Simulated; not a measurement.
# Rh2O6La2, r2SCAN +U: a self-consistent calculation at fixed positions

Program: an electronic-structure code (development build), plane waves with its own PAW datasets. The cell is a known structure type with other elements put in, at an estimated volume. It was generated, and needn't be a real material.

## Input

Lengths are in Å, energies in eV and positions fractional. Keys for the starting density, mixing and convergence are left out.

```yaml
crystal:
  lattice:
    - [4.02582087, 0.0, 0.0]
    - [0.0, 4.02582087, 0.0]
    - [0.0, 0.0, 8.05164174]
  atoms:
    - { symbol: Rh, position: [0.0, 0.0, 0.0], spin: 4.0 }
    - { symbol: Rh, position: [0.0, 0.0, 0.5], spin: 4.0 }
    - { symbol: O, position: [0.5, 0.0, 0.0] }
    - { symbol: O, position: [0.5, 0.0, 0.5] }
    - { symbol: O, position: [0.0, 0.5, 0.0] }
    - { symbol: O, position: [0.0, 0.5, 0.5] }
    - { symbol: O, position: [0.0, 0.0, 0.25] }
    - { symbol: O, position: [0.0, 0.0, 0.75] }
    - { symbol: La, position: [0.5, 0.5, 0.25] }
    - { symbol: La, position: [0.5, 0.5, 0.75] }
kpoints:
  mp_grid: { grid: [5, 5, 3], shift: [0.5, 0.5, 0.5] }
magnetization:
  spin_polarized: true
scf:
  occupations: { method: fermi_dirac }
hamiltonian:
  pseudopotentials: { kind: paw }
  xc: r2scan
  hubbard:
    projectors: all-electron-ortho-atomic
    sites: [{ species: Rh, l: d, u_eff: 1.44 }]
basis:
  ecutwfc: 500
```

## Result

- Free energy: -28775.8255 eV per cell, -2877.5825 eV per atom (its zero depends on the PAW datasets)
- Energy extrapolated to zero smearing: -28775.8207 eV per cell
- Valence electrons: 92
- k-points at the start of the run: 12
- Spin: collinear, with every site's spin moment under 0.01 μB

Electrons near each atom are the smooth valence density's integral over a sphere (radii in Å: Rh 1.40, O 0.95, La 1.40). The spheres may overlap, only waves up to 11 Å⁻¹ are summed, and the values aren't ionic charges.

| Atom | Electrons |
|---|---|
| Rh 1 | 16.78 |
| Rh 2 | 16.78 |
| O 3 | 5.71 |
| O 4 | 5.71 |
| O 5 | 5.71 |
| O 6 | 5.71 |
| O 7 | 5.72 |
| O 8 | 5.72 |
| La 9 | 7.97 |
| La 10 | 7.97 |

Long-wave Fourier components of the smooth valence density, as the integral over the cell of the density times exp(-iG·r), in electrons:

| h k l | d, Å | Re | Im |
|---|---|---|---|
| 0 0 2 | 4.026 | 24.2 | 0.00 |
| 0 1 0 | 4.026 | 24.2 | 0.00 |
| 1 0 0 | 4.026 | 24.2 | 0.00 |
| 0 1 2 | 2.847 | 18.6 | 0.00 |
| 0 1 -2 | 2.847 | 18.6 | 0.00 |
| 1 0 2 | 2.847 | 18.6 | 0.00 |
| 1 0 -2 | 2.847 | 18.6 | 0.00 |
| 1 1 0 | 2.847 | 18.6 | 0.00 |
| 1 -1 0 | 2.847 | 18.6 | 0.00 |
| 1 1 2 | 2.324 | -10.0 | 0.00 |
| 1 1 -2 | 2.324 | -10.0 | 0.00 |
| 1 -1 2 | 2.324 | -10.0 | 0.00 |
| 1 -1 -2 | 2.324 | -10.0 | 0.00 |
| 0 0 4 | 2.013 | 34.5 | 0.00 |

This state isn't known to be the ground state.
